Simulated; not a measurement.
# Fe6N2, a composed functional: a self-consistent calculation at fixed positions

Program: an electronic-structure code (development build), plane waves with its own PAW datasets. The cell is strained, with displaced atoms. It was generated, and needn't be a real material.

## Input

Lengths are in Å, energies in eV and positions fractional. Keys for the starting density, mixing and convergence are left out.

```yaml
crystal:
  lattice:
    - [4.525126, -0.046966, 0.071785]
    - [-2.303236, 4.032973, -0.007645]
    - [0.06708, 0.03048, 4.404582]
  atoms:
    - { symbol: Fe, position: [0.987867, 0.321151, 0.288993], spin: 4.0 }
    - { symbol: Fe, position: [0.706333, 0.707061, 0.262795], spin: 4.0 }
    - { symbol: Fe, position: [0.351871, 0.044387, 0.213372], spin: 4.0 }
    - { symbol: Fe, position: [0.667198, 0.037365, 0.72383], spin: 4.0 }
    - { symbol: Fe, position: [0.305155, 0.35615, 0.747653], spin: 4.0 }
    - { symbol: Fe, position: [0.951951, 0.664623, 0.719243], spin: 4.0 }
    - { symbol: "N", position: [0.062103, 0.974148, 0.99133] }
    - { symbol: "N", position: [0.316244, 0.66952, 0.494054] }
kpoints:
  mp_grid: { grid: [5, 5, 4], shift: [0.0, 0.0, 0.0] }
magnetization:
  spin_polarized: true
scf:
  occupations: { method: tetrahedron }
hamiltonian:
  pseudopotentials: { kind: paw }
  xc:
    exchange: { pbe: { weight: 1.0, kappa: 0.842, mu: 0.1025 } }
    correlation: lyp
basis:
  ecutwfc: 420
```

## Result

- Free energy: -27370.4594 eV per cell, -3421.3074 eV per atom (its zero depends on the PAW datasets)
- Valence electrons: 106
- k-points at the start of the run: 51
- Spin: collinear
- Total spin moment of the cell: about 10.6 μB

Electrons near each atom are the smooth valence density's integral over a sphere (radii in Å: Fe 1.40, N 1.02). The spheres may overlap, only waves up to 11 Å⁻¹ are summed, and the values aren't ionic charges. The spin moments are the program's own, from other spheres that don't overlap.

| Atom | Electrons | Spin moment, μB |
|---|---|---|
| Fe 1 | 16.38 | 1.84 |
| Fe 2 | 16.45 | 1.68 |
| Fe 3 | 17.06 | 1.06 |
| Fe 4 | 16.07 | 2.20 |
| Fe 5 | 16.60 | 1.66 |
| Fe 6 | 16.75 | 1.36 |
| N 7 | 5.60 | -0.06 |
| N 8 | 5.23 | -0.05 |

Long-wave Fourier components of the smooth valence density, as its integral over the cell times exp(-iG·r), in electrons:

| h k l | d, Å | Re | Im |
|---|---|---|---|
| 0 0 1 | 4.403 | -6.33 | 0.43 |
| 0 1 0 | 4.008 | 3.31 | -0.86 |
| 1 -1 0 | 3.975 | 3.29 | 1.07 |
| 1 0 0 | 3.905 | 5.21 | 1.03 |
| 0 1 1 | 2.986 | 8.12 | -7.24 |
| 1 -1 1 | 2.981 | 4.42 | -9.68 |
| 1 0 1 | 2.972 | -0.45 | -3.46 |
| 0 1 -1 | 2.943 | 8.11 | 1.79 |
| 1 -1 -1 | 2.921 | 7.25 | -7.21 |
| 1 0 -1 | 2.873 | -1.39 | -3.67 |
| 1 -2 0 | 2.322 | -27.1 | -10.9 |
| 1 1 0 | 2.280 | -28.6 | 3.63 |
| 2 -1 0 | 2.261 | -11.4 | -4.52 |
| 0 0 2 | 2.201 | -46.8 | -4.57 |

This state isn't known to be the ground state.
